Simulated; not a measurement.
# Ba2Co2S4, r2SCAN +U: a self-consistent calculation at fixed positions

Program: an electronic-structure code (development build), plane waves with its own PAW datasets. The cell is a slab in vacuum. It was generated, and needn't be a real material.

## Input

Lengths are in Å, energies in eV and positions fractional. Keys for the starting density, mixing and convergence are left out.

```yaml
crystal:
  lattice:
    - [4.602551, 0.0, 0.0]
    - [-0.258734, -8.787436, 0.0]
    - [0.0, 0.0, 19.49768347]
  atoms:
    - { symbol: Ba, position: [0.277124, 0.705993, 0.43594923] }
    - { symbol: Ba, position: [0.767252, 0.315794, 0.56001346] }
    - { symbol: Co, position: [0.277209, 0.092827, 0.44522558], spin: 3.0 }
    - { symbol: Co, position: [0.756122, 0.918767, 0.5628872], spin: -3.0 }
    - { symbol: S, position: [0.261958, 0.352759, 0.44022204] }
    - { symbol: S, position: [0.773287, 0.658561, 0.56405078] }
    - { symbol: S, position: [0.769818, 0.011799, 0.44589981] }
    - { symbol: S, position: [0.285176, 0.998651, 0.54686267] }
kpoints:
  mp_grid: { grid: [4, 2, 1], shift: [0.0, 0.5, 0.0] }
magnetization:
  spin_polarized: true
scf:
  occupations: { method: fermi_dirac }
hamiltonian:
  pseudopotentials: { kind: paw }
  xc: r2scan
  hubbard:
    projectors: all-electron-ortho-atomic
    sites: [{ species: Co, l: d, u_eff: 5.62 }]
efield:
  axis: 3
  dipole_correction: true
basis:
  ecutwfc: 500
```

## Result

- Free energy: -25819.9548 eV per cell, -3227.4943 eV per atom (its zero depends on the PAW datasets)
- Energy extrapolated to zero smearing: -25819.9548 eV per cell
- Valence electrons: 78
- k-points at the start of the run: 4
- Spin: collinear
- Total spin moment of the cell: about 0.0 μB

Electrons near each atom are the smooth valence density's integral over a sphere (radii in Å: Ba 1.40, Co 1.39, S 1.32). The spheres may overlap, only waves up to 11 Å⁻¹ are summed, and the values aren't ionic charges. The spin moments are the program's own, from other spheres that don't overlap.

| Atom | Electrons | Spin moment, μB |
|---|---|---|
| Ba 1 | 7.30 | 0.01 |
| Ba 2 | 7.31 | -0.01 |
| Co 3 | 16.44 | 2.52 |
| Co 4 | 16.19 | -2.62 |
| S 5 | 5.33 | 0.03 |
| S 6 | 5.32 | -0.02 |
| S 7 | 5.42 | -0.01 |
| S 8 | 5.54 | 0.02 |

Long-wave Fourier components of the smooth valence density, as its integral over the cell times exp(-iG·r), in electrons:

| h k l | d, Å | Re | Im |
|---|---|---|---|
| 0 0 1 | 19.498 | -71.5 | 0.46 |
| 0 0 2 | 9.749 | 53.9 | -0.71 |
| 0 1 0 | 8.787 | 26.6 | -0.77 |
| 0 1 1 | 8.011 | -29.0 | 1.31 |
| 0 1 -1 | 8.011 | -20.7 | 0.67 |
| 0 1 2 | 6.527 | 27.7 | -2.06 |
| 0 1 -2 | 6.527 | 12.3 | -1.03 |
| 0 0 3 | 6.499 | -30.1 | 0.58 |
| 0 1 3 | 5.225 | -23.0 | 2.61 |
| 0 1 -3 | 5.225 | -2.57 | 1.70 |
| 0 0 4 | 4.874 | 5.81 | -0.03 |
| 1 0 0 | 4.601 | -2.40 | 0.30 |
| 1 0 1 | 4.478 | -12.9 | 1.59 |
| 1 0 -1 | 4.478 | 17.4 | -1.51 |

This state isn't known to be the ground state.
